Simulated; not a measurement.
# In2Sb4S8Br2, a composed functional: a self-consistent calculation at fixed positions

Program: an electronic-structure code (development build), plane waves with its own PAW datasets. The cell is strained, with displaced atoms. It was generated, and needn't be a real material.

## Input

Lengths are in Å, energies in eV and positions fractional. Keys for the starting density, mixing and convergence are left out.

```yaml
crystal:
  lattice:
    - [0.023404, 3.835153, 0.005259]
    - [9.870752, -1.856519, -0.169587]
    - [-4.14212, 1.877019, -10.428774]
  atoms:
    - { symbol: In, position: [0.336636, 0.108396, 0.437671] }
    - { symbol: In, position: [0.657929, 0.89782, 0.559574] }
    - { symbol: Sb, position: [0.075418, 0.31394, 0.215737] }
    - { symbol: Sb, position: [0.933952, 0.710907, 0.779104] }
    - { symbol: Sb, position: [0.720204, 0.305208, 0.907659] }
    - { symbol: Sb, position: [0.282323, 0.682678, 0.10235] }
    - { symbol: S, position: [0.199272, 0.075627, 0.656673] }
    - { symbol: S, position: [0.795239, 0.921946, 0.346785] }
    - { symbol: S, position: [0.349963, 0.518748, 0.880828] }
    - { symbol: S, position: [0.695688, 0.502565, 0.134192] }
    - { symbol: S, position: [0.08404, 0.174505, 0.985822] }
    - { symbol: S, position: [0.921385, 0.823043, 0.017868] }
    - { symbol: S, position: [0.449023, 0.159485, 0.223465] }
    - { symbol: S, position: [0.542633, 0.866248, 0.782259] }
    - { symbol: Br, position: [0.882775, 0.319249, 0.526268] }
    - { symbol: Br, position: [0.107975, 0.677381, 0.469482] }
kpoints:
  mp_grid: { grid: [5, 2, 2], shift: [0.5, 0.5, 0.5] }
magnetization:
  spin_polarized: false
scf:
  occupations: { method: methfessel_paxton, width: 0.2572 }
  lower_state_search: "off"
hamiltonian:
  pseudopotentials: { kind: paw }
  xc: { exchange: pbe, correlation: pbe }
basis:
  ecutwfc: 420
```

## Result

- Free energy: -49922.2113 eV per cell, -3120.1382 eV per atom (its zero depends on the PAW datasets)
- Energy extrapolated to zero smearing: -49922.2113 eV per cell
- Valence electrons: 148
- k-points at the start of the run: 10
- Spin: not polarised

Electrons near each atom are the smooth valence density's integral over a sphere (radii in Å: In 1.40, Sb 1.40, S 1.32, Br 1.40). The spheres may overlap, only waves up to 11 Å⁻¹ are summed, and the values aren't ionic charges.

| Atom | Electrons |
|---|---|
| In 1 | 11.42 |
| In 2 | 11.46 |
| Sb 3 | 13.08 |
| Sb 4 | 13.05 |
| Sb 5 | 12.88 |
| Sb 6 | 12.96 |
| S 7 | 5.32 |
| S 8 | 5.32 |
| S 9 | 5.28 |
| S 10 | 5.31 |
| S 11 | 5.33 |
| S 12 | 5.27 |
| S 13 | 5.42 |
| S 14 | 5.42 |
| Br 15 | 6.09 |
| Br 16 | 6.07 |

Long-wave Fourier components of the smooth valence density, as its integral over the cell times exp(-iG·r), in electrons:

| h k l | d, Å | Re | Im |
|---|---|---|---|
| 0 0 1 | 10.500 | 7.94 | -1.47 |
| 0 1 0 | 9.243 | 4.62 | 0.22 |
| 0 1 -1 | 8.614 | -11.2 | -4.01 |
| 0 1 1 | 5.968 | -43.3 | 3.43 |
| 0 1 -2 | 5.473 | -4.56 | -3.97 |
| 0 0 2 | 5.250 | 7.79 | -0.54 |
| 0 2 -1 | 4.921 | -12.9 | 0.47 |
| 0 2 0 | 4.621 | -29.6 | 0.52 |
| 0 2 -2 | 4.307 | 4.99 | -0.87 |
| 0 1 2 | 3.997 | 18.9 | 0.17 |
| 0 2 1 | 3.767 | -20.6 | -1.37 |
| 1 0 0 | 3.753 | 9.48 | -0.29 |
| 0 1 -3 | 3.741 | -20.0 | 0.20 |
| 1 -1 1 | 3.734 | 8.57 | 1.25 |

This state isn't known to be the ground state.
